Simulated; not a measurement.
# KHoS2, PBE: a self-consistent calculation at fixed positions

Program: an electronic-structure code (development build), plane waves with its own PAW datasets. The cell matches entry 2020013 of the Crystallography Open Database, at 1.039 times its volume per atom.

## Input

Lengths are in Å, energies in eV and positions fractional. Keys for the starting density, mixing and convergence are left out.

```yaml
crystal:
  lattice:
    - [4.061572, 0.0, 0.0]
    - [-2.030786, 3.517426, 0.0]
    - [-2.030786, 1.172475, 7.386829]
  atoms:
    - { symbol: K, position: [0.0, 0.0, 0.0] }
    - { symbol: Ho, position: [0.5, 0.5, 0.5] }
    - { symbol: S, position: [0.2343, 0.7657, 0.7029] }
    - { symbol: S, position: [0.7657, 0.2343, 0.2971] }
kpoints:
  mp_grid: { grid: [5, 5, 3], shift: [0.0, 0.0, 0.0] }
magnetization:
  spin_polarized: false
scf:
  occupations: { method: fermi_dirac }
  lower_state_search: "off"
hamiltonian:
  pseudopotentials: { kind: paw }
  xc: pbe
basis:
  ecutwfc: 420
```

## Result

- Free energy: -14665.7270 eV per cell, -3666.4317 eV per atom (its zero depends on the PAW datasets)
- Energy extrapolated to zero smearing: -14665.3831 eV per cell
- Valence electrons: 42
- k-points at the start of the run: 24
- Spin: not polarised

Electrons near each atom are the smooth valence density's integral over a sphere (radii in Å: K 1.40, Ho 1.40, S 1.32). The spheres may overlap, only waves up to 11 Å⁻¹ are summed, and the values aren't ionic charges.

| Atom | Electrons |
|---|---|
| K 1 | 7.86 |
| Ho 2 | 18.86 |
| S 3 | 5.33 |
| S 4 | 5.33 |

Long-wave Fourier components of the smooth valence density, as its integral over the cell times exp(-iG·r), in electrons:

| h k l | d, Å | Re | Im |
|---|---|---|---|
| 0 0 1 | 7.387 | -14.3 | 0.00 |
| 0 0 2 | 3.693 | 15.2 | 0.00 |
| 0 1 0 | 3.474 | -8.40 | 0.00 |
| 1 0 0 | 3.474 | -8.40 | 0.00 |
| 1 -1 -1 | 3.474 | -8.40 | 0.00 |
| 1 0 -1 | 3.353 | 13.8 | 0.00 |
| 1 -1 0 | 3.353 | 13.8 | 0.00 |
| 0 1 1 | 3.353 | 13.8 | 0.00 |
| 0 1 -1 | 2.970 | 23.3 | 0.00 |
| 1 0 1 | 2.970 | 23.3 | 0.00 |
| 1 -1 -2 | 2.970 | 23.3 | 0.00 |
| 0 1 2 | 2.755 | -5.94 | 0.00 |
| 1 0 -2 | 2.755 | -5.94 | 0.00 |
| 1 -1 1 | 2.755 | -5.94 | 0.00 |

This state isn't known to be the ground state.
